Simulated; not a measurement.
# Ba2I2F12, r2SCAN: a self-consistent calculation at fixed positions

Program: an electronic-structure code (development build), plane waves with its own PAW datasets. The cell is a known structure type with other elements put in, at an estimated volume. It was generated, and needn't be a real material.

## Input

Lengths are in Å, energies in eV and positions fractional. Keys for the starting density, mixing and convergence are left out.

```yaml
crystal:
  lattice:
    - [3.985744, 5.912623, 0.0]
    - [3.985744, -5.912623, 0.0]
    - [0.0, 0.0, -5.673201]
  atoms:
    - { symbol: Ba, position: [0.25, 0.75, 0.55642] }
    - { symbol: Ba, position: [0.75, 0.25, 0.44358] }
    - { symbol: I, position: [0.25, 0.25, 0.0] }
    - { symbol: I, position: [0.75, 0.75, 0.0] }
    - { symbol: F, position: [0.43, 0.57, 0.8443] }
    - { symbol: F, position: [0.07, 0.93, 0.8443] }
    - { symbol: F, position: [0.57, 0.43, 0.1557] }
    - { symbol: F, position: [0.93, 0.07, 0.1557] }
    - { symbol: F, position: [0.6779, 0.9341, 0.7459] }
    - { symbol: F, position: [0.8221, 0.5659, 0.7459] }
    - { symbol: F, position: [0.9341, 0.6779, 0.2541] }
    - { symbol: F, position: [0.5659, 0.8221, 0.2541] }
    - { symbol: F, position: [0.3221, 0.0659, 0.2541] }
    - { symbol: F, position: [0.1779, 0.4341, 0.2541] }
    - { symbol: F, position: [0.0659, 0.3221, 0.7459] }
    - { symbol: F, position: [0.4341, 0.1779, 0.7459] }
kpoints:
  mp_grid: { grid: [3, 3, 3], shift: [0.5, 0.5, 0.5] }
magnetization:
  spin_polarized: false
scf:
  occupations: { method: fermi_dirac }
  lower_state_search: "off"
hamiltonian:
  pseudopotentials: { kind: paw }
  xc: r2scan
basis:
  ecutwfc: 500
```

## Result

- Free energy: -36703.7641 eV per cell, -2293.9853 eV per atom (its zero depends on the PAW datasets)
- Energy extrapolated to zero smearing: -36703.6722 eV per cell
- Valence electrons: 138
- k-points at the start of the run: 8
- Spin: not polarised

Electrons near each atom are the smooth valence density's integral over a sphere (radii in Å: Ba 1.40, I 1.40, F 0.96). The spheres may overlap, only waves up to 11 Å⁻¹ are summed, and the values aren't ionic charges.

| Atom | Electrons |
|---|---|
| Ba 1 | 7.30 |
| Ba 2 | 7.30 |
| I 3 | 14.75 |
| I 4 | 14.75 |
| F 5 | 6.71 |
| F 6 | 6.71 |
| F 7 | 6.71 |
| F 8 | 6.71 |
| F 9 | 6.70 |
| F 10 | 6.70 |
| F 11 | 6.70 |
| F 12 | 6.70 |
| F 13 | 6.70 |
| F 14 | 6.70 |
| F 15 | 6.70 |
| F 16 | 6.70 |

Long-wave Fourier components of the smooth valence density, as its integral over the cell times exp(-iG·r), in electrons:

| h k l | d, Å | Re | Im |
|---|---|---|---|
| 1 -1 0 | 5.913 | 29.0 | 0.00 |
| 0 0 1 | 5.673 | 28.2 | 0.00 |
| 0 1 1 | 4.305 | -0.23 | 0.00 |
| 0 1 -1 | 4.305 | 0.23 | 0.00 |
| 1 0 1 | 4.305 | 0.23 | 0.00 |
| 1 0 -1 | 4.305 | -0.23 | 0.00 |
| 1 -1 1 | 4.094 | 42.8 | 0.00 |
| 1 -1 -1 | 4.094 | 42.8 | 0.00 |
| 1 1 0 | 3.986 | -26.2 | 0.00 |
| 0 2 0 | 3.305 | -13.0 | 0.00 |
| 2 0 0 | 3.305 | -13.0 | 0.00 |
| 1 1 1 | 3.261 | -14.5 | 0.00 |
| 1 1 -1 | 3.261 | -14.5 | 0.00 |
| 1 -2 1 | 2.999 | 5.20 | 0.00 |

This state isn't known to be the ground state.
